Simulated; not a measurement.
# Ba3Mg6Si6, r2SCAN: a self-consistent calculation at fixed positions

Program: an electronic-structure code (development build), plane waves with its own PAW datasets. The cell is a slab in vacuum. It was generated, and needn't be a real material.

## Input

Lengths are in Å, energies in eV and positions fractional. Keys for the starting density, mixing and convergence are left out.

```yaml
crystal:
  lattice:
    - [6.34656, 0.0, 0.0]
    - [1.699906, -4.317057, 0.0]
    - [0.0, 0.0, 24.364097]
  atoms:
    - { symbol: Ba, position: [0.129376, 0.917002, 0.086438] }
    - { symbol: Ba, position: [0.401776, 0.753899, 0.253706] }
    - { symbol: Ba, position: [0.672234, 0.64698, 0.433826] }
    - { symbol: Mg, position: [0.581245, 0.203294, 0.041222] }
    - { symbol: Mg, position: [0.830565, 0.06024, 0.210558] }
    - { symbol: Mg, position: [0.090731, 0.920266, 0.388291] }
    - { symbol: Mg, position: [0.667753, 0.628185, 0.127361] }
    - { symbol: Mg, position: [0.95172, 0.505347, 0.300778] }
    - { symbol: Mg, position: [0.236261, 0.307832, 0.474173] }
    - { symbol: Si, position: [0.429476, 0.277075, 0.157223] }
    - { symbol: Si, position: [0.73071, 0.086403, 0.32584] }
    - { symbol: Si, position: [0.999065, 0.929241, 0.496785] }
    - { symbol: Si, position: [0.810905, 0.616423, 0.022167] }
    - { symbol: Si, position: [0.095513, 0.433213, 0.193194] }
    - { symbol: Si, position: [0.343757, 0.336611, 0.356533] }
kpoints:
  mp_grid: { grid: [3, 4, 1], shift: [0.5, 0.0, 0.0] }
magnetization:
  spin_polarized: false
scf:
  occupations: { method: methfessel_paxton, width: 0.1983 }
  lower_state_search: "off"
hamiltonian:
  pseudopotentials: { kind: paw }
  xc: r2scan
basis:
  ecutwfc: 500
```

## Result

- Free energy: -33286.8184 eV per cell, -2219.1212 eV per atom (its zero depends on the PAW datasets)
- Energy extrapolated to zero smearing: -33286.8224 eV per cell
- Valence electrons: 114
- k-points at the start of the run: 7
- Spin: not polarised

Electrons near each atom are the smooth valence density's integral over a sphere (radii in Å: Ba 1.40, Mg 1.40, Si 1.40). The spheres may overlap, only waves up to 11 Å⁻¹ are summed, and the values aren't ionic charges.

| Atom | Electrons |
|---|---|
| Ba 1 | 7.40 |
| Ba 2 | 7.44 |
| Ba 3 | 7.39 |
| Mg 4 | 8.86 |
| Mg 5 | 8.97 |
| Mg 6 | 9.02 |
| Mg 7 | 8.99 |
| Mg 8 | 9.02 |
| Mg 9 | 8.84 |
| Si 10 | 3.51 |
| Si 11 | 3.33 |
| Si 12 | 3.01 |
| Si 13 | 3.03 |
| Si 14 | 3.46 |
| Si 15 | 3.26 |

Long-wave Fourier components of the smooth valence density, as the integral over the cell of the density times exp(-iG·r), in electrons:

| h k l | d, Å | Re | Im |
|---|---|---|---|
| 0 0 1 | 24.364 | -3.09 | -69.6 |
| 0 0 2 | 12.182 | 3.89 | -1.66 |
| 0 0 3 | 8.121 | -5.11 | -22.4 |
| 0 0 4 | 6.091 | 4.31 | 0.30 |
| 1 0 0 | 5.905 | 6.59 | 6.16 |
| 1 0 1 | 5.739 | -6.23 | 8.53 |
| 1 0 -1 | 5.739 | -18.7 | 20.5 |
| 1 0 2 | 5.314 | 3.61 | 5.18 |
| 1 0 -2 | 5.314 | -14.6 | -15.9 |
| 0 0 5 | 4.873 | -3.80 | -16.3 |
| 1 0 3 | 4.776 | -0.26 | 7.05 |
| 1 0 -3 | 4.776 | 4.39 | -0.88 |
| 1 1 0 | 4.320 | 1.58 | -0.03 |
| 0 1 0 | 4.317 | 0.70 | 1.04 |

This state isn't known to be the ground state.
